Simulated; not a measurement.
# Bi2YIO4, a composed functional: a self-consistent calculation at fixed positions

Program: an electronic-structure code (development build), plane waves with its own PAW datasets. The cell is strained, with displaced atoms. It was generated, and needn't be a real material.

## Input

Lengths are in Å, energies in eV and positions fractional. Keys for the starting density, mixing and convergence are left out.

```yaml
crystal:
  lattice:
    - [3.944715, -0.015787, -0.004439]
    - [-0.015787, 3.929141, 0.001068]
    - [-0.010878, 0.002618, 9.533533]
  atoms:
    - { symbol: Bi, position: [0.510003, 0.489824, 0.751933] }
    - { symbol: Bi, position: [0.484151, 0.467187, 0.263088] }
    - { symbol: "Y", position: [0.996974, 0.981382, 0.011634] }
    - { symbol: I, position: [0.967261, 0.01264, 0.506758] }
    - { symbol: O, position: [0.506886, 0.012531, 0.863244] }
    - { symbol: O, position: [0.014513, 0.513818, 0.862761] }
    - { symbol: O, position: [0.485991, 0.980863, 0.13123] }
    - { symbol: O, position: [0.004068, 0.521887, 0.13849] }
kpoints:
  mp_grid: { grid: [5, 5, 2], shift: [0.0, 0.5, 0.0] }
magnetization:
  spin_polarized: false
scf:
  occupations: { method: fermi_dirac }
  lower_state_search: "off"
hamiltonian:
  pseudopotentials: { kind: paw }
  xc: { exchange: { b88: 0.53, slater: 0.47 }, correlation: lda }
basis:
  ecutwfc: 420
```

## Result

- Free energy: -38237.1039 eV per cell, -4779.6380 eV per atom (its zero depends on the PAW datasets)
- Energy extrapolated to zero smearing: -38237.1039 eV per cell
- Valence electrons: 82
- k-points at the start of the run: 26
- Spin: not polarised

Electrons near each atom are the smooth valence density's integral over a sphere (radii in Å: Bi 1.40, Y 1.40, I 1.40, O 0.95). The spheres may overlap, only waves up to 11 Å⁻¹ are summed, and the values aren't ionic charges.

| Atom | Electrons |
|---|---|
| Bi 1 | 12.77 |
| Bi 2 | 12.64 |
| Y 3 | 9.03 |
| I 4 | 15.15 |
| O 5 | 5.70 |
| O 6 | 5.69 |
| O 7 | 5.69 |
| O 8 | 5.70 |

Long-wave Fourier components of the smooth valence density, as the integral over the cell of the density times exp(-iG·r), in electrons:

| h k l | d, Å | Re | Im |
|---|---|---|---|
| 0 0 1 | 9.534 | 8.42 | 0.15 |
| 0 0 2 | 4.767 | -3.80 | -0.21 |
| 1 0 0 | 3.945 | -0.71 | 1.47 |
| 0 1 0 | 3.929 | -0.36 | -1.44 |
| 1 0 -1 | 3.648 | -2.70 | -2.53 |
| 1 0 1 | 3.642 | -6.35 | -2.98 |
| 0 1 1 | 3.633 | -4.69 | 2.64 |
| 0 1 -1 | 3.632 | -4.14 | 2.76 |
| 0 0 3 | 3.178 | -19.0 | -0.48 |
| 1 0 -2 | 3.042 | 30.7 | 5.60 |
| 1 0 2 | 3.036 | 30.6 | -0.51 |
| 0 1 2 | 3.033 | 32.9 | -1.40 |
| 0 1 -2 | 3.031 | 30.0 | 4.81 |
| 1 -1 0 | 2.795 | 11.0 | 0.01 |

This state isn't known to be the ground state.
